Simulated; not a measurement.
# Ir2LiO6Tl3, PBE: a self-consistent calculation at fixed positions

Program: an electronic-structure code (development build), plane waves with its own PAW datasets. The cell is a known structure type with other elements put in, then strained and with its atoms displaced. It was generated, and needn't be a real material.

## Input

Lengths are in Å, energies in eV and positions fractional. Keys for the starting density, mixing and convergence are left out.

```yaml
crystal:
  lattice:
    - [2.801031, 4.84087, -0.014294]
    - [2.847719, -4.867845, 0.043366]
    - [1.888435, 0.030197, -6.693444]
  atoms:
    - { symbol: Ir, position: [0.351288, 0.672497, 0.992617] }
    - { symbol: Ir, position: [0.674764, 0.343649, 0.995521] }
    - { symbol: Li, position: [0.008105, 0.992107, 0.001286] }
    - { symbol: O, position: [0.401917, 0.407372, 0.802903] }
    - { symbol: O, position: [0.587994, 0.585398, 0.191385] }
    - { symbol: O, position: [0.718438, 0.052271, 0.837753] }
    - { symbol: O, position: [0.938327, 0.281139, 0.163085] }
    - { symbol: O, position: [0.272394, 0.937652, 0.159919] }
    - { symbol: O, position: [0.07075, 0.735223, 0.826969] }
    - { symbol: Tl, position: [0.839475, 0.166596, 0.499607] }
    - { symbol: Tl, position: [0.163337, 0.836629, 0.495757] }
    - { symbol: Tl, position: [0.503996, 0.501125, 0.499294] }
kpoints:
  mp_grid: { grid: [4, 4, 3], shift: [0.5, 0.5, 0.0] }
magnetization:
  spin_polarized: false
scf:
  occupations: { method: fermi_dirac }
  lower_state_search: "off"
hamiltonian:
  pseudopotentials: { kind: paw }
  xc: pbe
basis:
  ecutwfc: 420
```

## Result

- Free energy: -61802.5298 eV per cell, -5150.2108 eV per atom (its zero depends on the PAW datasets)
- Energy extrapolated to zero smearing: -61802.3955 eV per cell
- Valence electrons: 112
- k-points at the start of the run: 24
- Spin: not polarised

Electrons near each atom are the smooth valence density's integral over a sphere (radii in Å: Ir 1.40, Li 1.40, O 0.95, Tl 1.40). The spheres may overlap, only waves up to 11 Å⁻¹ are summed, and the values aren't ionic charges.

| Atom | Electrons |
|---|---|
| Ir 1 | 15.66 |
| Ir 2 | 15.61 |
| Li 3 | 2.93 |
| O 4 | 5.58 |
| O 5 | 5.58 |
| O 6 | 5.56 |
| O 7 | 5.53 |
| O 8 | 5.53 |
| O 9 | 5.54 |
| Tl 10 | 11.29 |
| Tl 11 | 11.31 |
| Tl 12 | 11.47 |

Long-wave Fourier components of the smooth valence density, as its integral over the cell times exp(-iG·r), in electrons:

| h k l | d, Å | Re | Im |
|---|---|---|---|
| 0 0 1 | 6.703 | 14.7 | 1.00 |
| 1 -1 0 | 4.854 | -9.79 | -0.07 |
| 0 1 0 | 4.774 | -11.7 | 0.95 |
| 1 0 0 | 4.723 | -12.0 | 0.56 |
| 0 1 1 | 4.390 | -10.4 | 0.81 |
| 1 0 1 | 4.381 | -10.6 | 0.00 |
| 1 -1 1 | 3.954 | -12.1 | 0.24 |
| 1 -1 -1 | 3.910 | -10.8 | 0.61 |
| 0 1 -1 | 3.527 | -7.65 | 0.61 |
| 1 0 -1 | 3.491 | -9.66 | 1.26 |
| 0 0 2 | 3.351 | 30.2 | 1.46 |
| 1 0 2 | 3.102 | -7.22 | 0.48 |
| 0 1 2 | 3.095 | -7.77 | 0.32 |
| 1 -2 0 | 2.797 | -19.2 | -0.14 |

This state isn't known to be the ground state.
